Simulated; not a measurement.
# SrFe2As2, r2SCAN: a self-consistent calculation at fixed positions

Program: an electronic-structure code (development build), plane waves with its own PAW datasets. The cell is strained, with displaced atoms. It was generated, and needn't be a real material.

## Input

Lengths are in Å, energies in eV and positions fractional. Keys for the starting density, mixing and convergence are left out.

```yaml
crystal:
  lattice:
    - [-0.006998, 3.973282, -0.014731]
    - [3.977253, -0.006998, -0.008262]
    - [1.998143, 2.006349, -6.284467]
  symmetry: { detect: false, time_reversal: true }
  atoms:
    - { symbol: Sr, position: [0.066646, 0.013427, 0.980989] }
    - { symbol: Fe, position: [0.282565, 0.724004, 0.483051], spin: 4.0 }
    - { symbol: Fe, position: [0.685612, 0.285011, 0.504782], spin: 4.0 }
    - { symbol: As, position: [0.401278, 0.308922, 0.288679] }
    - { symbol: As, position: [0.611064, 0.711528, 0.688871] }
kpoints:
  mp_grid: { grid: [5, 5, 3], shift: [0.5, 0.5, 0.0] }
magnetization:
  spin_polarized: true
  magnetic_field: 7.14
scf:
  occupations: { method: fermi_dirac, width: 0.0237 }
  lower_state_search: standard
hamiltonian:
  pseudopotentials: { kind: paw }
  xc: r2scan
basis:
  ecutwfc: 500
```

## Result

- Free energy: -22257.4799 eV per cell, -4451.4960 eV per atom (its zero depends on the PAW datasets)
- Energy extrapolated to zero smearing: -22257.4782 eV per cell
- Valence electrons: 72
- k-points at the start of the run: 38
- Spin: collinear
- Total spin moment of the cell: about 0.0 μB

Electrons near each atom are the smooth valence density's integral over a sphere (radii in Å: Sr 1.40, Fe 1.40, As 1.40). The spheres may overlap, only waves up to 11 Å⁻¹ are summed, and the values aren't ionic charges. The spin moments are the program's own, from other spheres that don't overlap.

| Atom | Electrons | Spin moment, μB |
|---|---|---|
| Sr 1 | 8.02 | 0.00 |
| Fe 2 | 16.02 | 2.27 |
| Fe 3 | 16.16 | -2.19 |
| As 4 | 14.60 | -0.01 |
| As 5 | 14.61 | 0.01 |

Long-wave Fourier components of the smooth valence density, as its integral over the cell times exp(-iG·r), in electrons:

| h k l | d, Å | Re | Im |
|---|---|---|---|
| 0 0 1 | 6.273 | -29.7 | -0.75 |
| 1 0 1 | 3.796 | 3.75 | -1.18 |
| 0 1 1 | 3.796 | -6.41 | 0.16 |
| 0 1 0 | 3.787 | -6.06 | 0.09 |
| 1 0 0 | 3.780 | -20.7 | -2.47 |
| 0 0 2 | 3.136 | 11.0 | 0.53 |
| 1 0 2 | 2.891 | 20.2 | 0.55 |
| 0 1 2 | 2.888 | 12.8 | 1.52 |
| 0 1 -1 | 2.876 | 26.4 | -3.69 |
| 1 0 -1 | 2.870 | 28.0 | -3.48 |
| 1 -1 0 | 2.816 | 0.77 | -3.49 |
| 1 1 1 | 2.806 | 1.36 | -4.66 |
| 1 -1 1 | 2.571 | 7.99 | 0.95 |
| 1 1 2 | 2.569 | 19.3 | 1.92 |

This state isn't known to be the ground state.
